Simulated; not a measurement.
# SnHgK2H4, a composed functional: a self-consistent calculation at fixed positions

Program: an electronic-structure code (development build), plane waves with its own PAW datasets. The cell is a known structure type with other elements put in, then strained and with its atoms displaced. It was generated, and needn't be a real material.

## Input

Lengths are in Å, energies in eV and positions fractional. Keys for the starting density, mixing and convergence are left out.

```yaml
crystal:
  lattice:
    - [-3.471865, 3.332804, 3.03331]
    - [3.598921, -3.287222, 3.127896]
    - [3.570222, 3.385579, -2.980393]
  atoms:
    - { symbol: Sn, position: [0.541662, 0.477127, 0.018517] }
    - { symbol: Hg, position: [0.020046, 0.996813, 0.980413] }
    - { symbol: K, position: [0.508893, 0.984523, 0.511144] }
    - { symbol: K, position: [0.00215, 0.504275, 0.480096] }
    - { symbol: H, position: [0.559024, 0.580037, 0.687592] }
    - { symbol: H, position: [0.437833, 0.092099, 0.99259] }
    - { symbol: H, position: [0.957946, 0.955938, 0.387818] }
    - { symbol: H, position: [0.106625, 0.454381, 0.031303] }
kpoints:
  mp_grid: { grid: [2, 2, 2], shift: [0, 0, 0] }
magnetization:
  spin_polarized: false
scf:
  occupations: { method: fermi_dirac }
hamiltonian:
  pseudopotentials: { kind: paw }
  xc: { exchange: pbe, correlation: pbe, exx: { coeff: 0.132 } }
basis:
  ecutwfc: 420
```

## Result

The hybrid ran on the mesh above. Its free energy and density were then corrected to a 4×4×4 mesh, by adding the change that a PBE run showed between the two meshes.

- Free energy: -22976.5236 eV per cell, -2872.0654 eV per atom (its zero depends on the PAW datasets)
- Valence electrons: 56
- k-points at the start of the run: 8
- Spin: not polarised

Electrons near each atom are the smooth valence density's integral over a sphere (radii in Å: Sn 1.40, Hg 1.40, K 1.40, H 0.66). The spheres may overlap, only waves up to 11 Å⁻¹ are summed, and the values aren't ionic charges.

| Atom | Electrons |
|---|---|
| Sn 1 | 12.13 |
| Hg 2 | 18.58 |
| K 3 | 7.86 |
| K 4 | 7.88 |
| H 5 | 0.58 |
| H 6 | 0.61 |
| H 7 | 0.56 |
| H 8 | 0.55 |

Long-wave Fourier components of the smooth valence density, as its integral over the cell times exp(-iG·r), in electrons:

| h k l | d, Å | Re | Im |
|---|---|---|---|
| 0 0 1 | 4.969 | 14.5 | 0.44 |
| 1 -1 0 | 4.832 | 13.6 | -5.64 |
| 0 1 0 | 4.766 | 5.55 | -0.41 |
| 1 0 -1 | 4.577 | 4.87 | -1.03 |
| 1 0 0 | 4.571 | 5.74 | 0.70 |
| 0 1 -1 | 4.506 | 5.40 | -6.52 |
| 1 -1 -1 | 3.581 | 32.0 | -7.90 |
| 1 -1 1 | 3.358 | 30.2 | -5.01 |
| 1 1 -1 | 3.078 | 28.1 | -2.97 |
| 0 1 1 | 2.889 | 3.53 | 0.25 |
| 1 -2 0 | 2.819 | 5.60 | 1.51 |
| 1 0 -2 | 2.788 | 3.78 | -7.29 |
| 1 0 1 | 2.784 | 4.13 | -0.25 |
| 2 -1 -1 | 2.754 | 4.15 | 1.60 |

This state isn't known to be the ground state.
